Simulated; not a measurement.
# O2S2La2Ag2, PBE: a self-consistent calculation at fixed positions

Program: an electronic-structure code (development build), plane waves with its own PAW datasets. The cell is a known structure type with other elements put in, at an estimated volume, with no exact symmetry. It was generated, and needn't be a real material.

## Input

Lengths are in Å, energies in eV and positions fractional. Keys for the starting density, mixing and convergence are left out.

```yaml
crystal:
  lattice:
    - [4.07865148, -0.04317097, 0.03195794]
    - [-0.04317097, 4.29213544, -0.0165541]
    - [0.06811373, -0.03528405, 8.85852159]
  atoms:
    - { symbol: O, position: [0.258942, 0.760331, 0.999205], spin: 0.125 }
    - { symbol: O, position: [0.748216, 0.234276, 0.001069], spin: 0.125 }
    - { symbol: S, position: [0.280633, 0.240647, 0.665388], spin: 0.125 }
    - { symbol: S, position: [0.71851, 0.7744, 0.336177], spin: 0.125 }
    - { symbol: La, position: [0.252637, 0.241641, 0.138973], spin: 0.125 }
    - { symbol: La, position: [0.763595, 0.739595, 0.835637], spin: 0.125 }
    - { symbol: Ag, position: [0.255672, 0.76554, 0.512535], spin: 0.125 }
    - { symbol: Ag, position: [0.73226, 0.247215, 0.506455], spin: 0.125 }
kpoints:
  mp_grid: { grid: [5, 4, 2], shift: [0.5, 0.0, 0.5] }
magnetization:
  spin_polarized: true
scf:
  occupations: { method: fermi_dirac, width: 0.0472 }
hamiltonian:
  pseudopotentials: { kind: paw }
  xc: pbe
basis:
  ecutwfc: 420
total_charge: -1.0
```

## Result

- Free energy: -30617.3545 eV per cell, -3827.1693 eV per atom (its zero depends on the PAW datasets)
- Energy extrapolated to zero smearing: -30617.3413 eV per cell
- Valence electrons: 85
- k-points at the start of the run: 20
- Spin: collinear, with every site's spin moment under 0.01 μB

Electrons near each atom are the smooth valence density's integral over a sphere (radii in Å: O 0.95, S 1.32, La 1.40, Ag 1.40). The spheres may overlap, only waves up to 11 Å⁻¹ are summed, and the values aren't ionic charges.

| Atom | Electrons |
|---|---|
| O 1 | 5.65 |
| O 2 | 5.66 |
| S 3 | 5.55 |
| S 4 | 5.43 |
| La 5 | 8.26 |
| La 6 | 8.21 |
| Ag 7 | 18.29 |
| Ag 8 | 18.32 |

Long-wave Fourier components of the smooth valence density, as its integral over the cell times exp(-iG·r), in electrons:

| h k l | d, Å | Re | Im |
|---|---|---|---|
| 0 0 1 | 8.857 | -18.8 | 3.05 |
| 0 0 2 | 4.429 | 33.3 | -4.39 |
| 0 1 0 | 4.291 | 3.42 | -0.04 |
| 1 0 0 | 4.078 | -3.66 | -0.09 |
| 0 1 -1 | 3.873 | 2.32 | 0.08 |
| 0 1 1 | 3.850 | -4.71 | -1.40 |
| 1 0 1 | 3.726 | 0.47 | -0.32 |
| 1 0 -1 | 3.683 | 4.72 | -1.08 |
| 0 1 -2 | 3.094 | 13.9 | -0.95 |
| 0 1 2 | 3.070 | -9.70 | -1.82 |
| 1 0 2 | 3.023 | -14.9 | -0.59 |
| 1 -1 0 | 2.987 | -21.2 | -2.24 |
| 1 0 -2 | 2.977 | 11.0 | -1.61 |
| 0 0 3 | 2.953 | -17.7 | 2.52 |

This state isn't known to be the ground state.
